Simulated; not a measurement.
# Au2Rb2Se2, r2SCAN: a self-consistent calculation at fixed positions

Program: an electronic-structure code (development build), plane waves with its own PAW datasets. The cell is strained, with displaced atoms. It was generated, and needn't be a real material.

## Input

Lengths are in Å, energies in eV and positions fractional. Keys for the starting density, mixing and convergence are left out.

```yaml
crystal:
  lattice:
    - [3.39056, 4.169529, 0.051013]
    - [3.434341, -4.205165, 0.022187]
    - [-0.07279, -0.023332, -6.704796]
  atoms:
    - { symbol: Au, position: [0.961328, 0.982714, 0.011962] }
    - { symbol: Au, position: [0.970396, 0.948153, 0.474484] }
    - { symbol: Rb, position: [0.379074, 0.629576, 0.728214] }
    - { symbol: Rb, position: [0.588424, 0.379712, 0.259701] }
    - { symbol: Se, position: [0.835166, 0.192952, 0.711483] }
    - { symbol: Se, position: [0.177675, 0.754133, 0.243579] }
kpoints:
  mp_grid: { grid: [4, 4, 3], shift: [0.0, 0.5, 0.5] }
magnetization:
  spin_polarized: false
scf:
  occupations: { method: cold, width: 0.0484 }
  lower_state_search: "off"
hamiltonian:
  pseudopotentials: { kind: paw }
  xc: r2scan
basis:
  ecutwfc: 500
```

## Result

- Free energy: -43843.8525 eV per cell, -7307.3087 eV per atom (its zero depends on the PAW datasets)
- Energy extrapolated to zero smearing: -43843.8525 eV per cell
- Valence electrons: 88
- k-points at the start of the run: 24
- Spin: not polarised

Electrons near each atom are the smooth valence density's integral over a sphere (radii in Å: Au 1.40, Rb 1.40, Se 1.40). The spheres may overlap, only waves up to 11 Å⁻¹ are summed, and the values aren't ionic charges.

| Atom | Electrons |
|---|---|
| Au 1 | 17.90 |
| Au 2 | 18.12 |
| Rb 3 | 7.46 |
| Rb 4 | 7.46 |
| Se 5 | 15.29 |
| Se 6 | 15.33 |

Long-wave Fourier components of the smooth valence density, as the integral over the cell of the density times exp(-iG·r), in electrons:

| h k l | d, Å | Re | Im |
|---|---|---|---|
| 0 0 1 | 6.704 | -4.23 | -4.48 |
| 0 1 0 | 5.317 | 27.2 | 8.08 |
| 1 0 0 | 5.263 | 34.3 | 5.25 |
| 0 1 -1 | 4.191 | -17.0 | -0.99 |
| 1 -1 0 | 4.187 | 10.7 | 4.26 |
| 1 0 -1 | 4.183 | 14.3 | -0.08 |
| 0 1 1 | 4.141 | 18.1 | 1.10 |
| 1 0 1 | 4.098 | -15.2 | -3.80 |
| 1 -1 -1 | 3.563 | 26.1 | 1.83 |
| 1 -1 1 | 3.540 | -23.1 | -0.25 |
| 1 1 0 | 3.412 | 55.0 | 14.3 |
| 0 0 2 | 3.352 | -6.51 | -5.02 |
| 1 1 -1 | 3.067 | -10.9 | 0.90 |
| 1 1 1 | 3.014 | 6.53 | -2.92 |

This state isn't known to be the ground state.
